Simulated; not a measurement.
# Ge2P6, r2SCAN: a self-consistent calculation at fixed positions

Program: an electronic-structure code (development build), plane waves with its own PAW datasets. The cell is a known structure type with other elements put in, at an estimated volume. It was generated, and needn't be a real material.

## Input

Lengths are in Å, energies in eV and positions fractional. Keys for the starting density, mixing and convergence are left out.

```yaml
crystal:
  lattice:
    - [3.646576, 2.105351, 3.226062]
    - [-3.646576, 2.105351, 3.226062]
    - [0.0, -4.210701, 3.226062]
  atoms:
    - { symbol: Ge, position: [0.2755, 0.2755, 0.2755] }
    - { symbol: Ge, position: [0.7245, 0.7245, 0.7245] }
    - { symbol: P, position: [0.7963, 0.2414, 0.7963] }
    - { symbol: P, position: [0.7963, 0.7963, 0.2414] }
    - { symbol: P, position: [0.2414, 0.7963, 0.7963] }
    - { symbol: P, position: [0.2037, 0.7586, 0.2037] }
    - { symbol: P, position: [0.7586, 0.2037, 0.2037] }
    - { symbol: P, position: [0.2037, 0.2037, 0.7586] }
kpoints:
  mp_grid: { grid: [4, 4, 4], shift: [0.5, 0.5, 0.5] }
magnetization:
  spin_polarized: false
scf:
  occupations: { method: fermi_dirac, width: 0.0691 }
  lower_state_search: "off"
hamiltonian:
  pseudopotentials: { kind: paw }
  xc: r2scan
basis:
  ecutwfc: 500
```

## Result

- Free energy: -13160.1638 eV per cell, -1645.0205 eV per atom (its zero depends on the PAW datasets)
- Energy extrapolated to zero smearing: -13160.1454 eV per cell
- Valence electrons: 58
- k-points at the start of the run: 10
- Spin: not polarised

Electrons near each atom are the smooth valence density's integral over a sphere (radii in Å: Ge 1.40, P 1.39). The spheres may overlap, only waves up to 11 Å⁻¹ are summed, and the values aren't ionic charges.

| Atom | Electrons |
|---|---|
| Ge 1 | 12.76 |
| Ge 2 | 12.76 |
| P 3 | 4.79 |
| P 4 | 4.79 |
| P 5 | 4.79 |
| P 6 | 4.79 |
| P 7 | 4.79 |
| P 8 | 4.79 |

Long-wave Fourier components of the smooth valence density, as its integral over the cell times exp(-iG·r), in electrons:

| h k l | d, Å | Re | Im |
|---|---|---|---|
| 0 0 1 | 5.289 | 0.62 | 0.00 |
| 0 1 0 | 5.289 | 0.62 | 0.00 |
| 1 0 0 | 5.289 | 0.62 | 0.00 |
| 0 1 1 | 3.841 | -14.8 | 0.00 |
| 1 0 1 | 3.841 | -14.8 | 0.00 |
| 1 1 0 | 3.841 | -14.8 | 0.00 |
| 0 1 -1 | 3.647 | 16.9 | 0.00 |
| 1 0 -1 | 3.647 | 16.9 | 0.00 |
| 1 -1 0 | 3.647 | 16.9 | 0.00 |
| 1 1 1 | 3.226 | 15.2 | 0.00 |
| 1 1 -1 | 3.002 | -4.77 | 0.00 |
| 1 -1 1 | 3.002 | -4.77 | 0.00 |
| 1 -1 -1 | 3.002 | -4.77 | 0.00 |
| 0 0 2 | 2.645 | -23.8 | 0.00 |

This state isn't known to be the ground state.
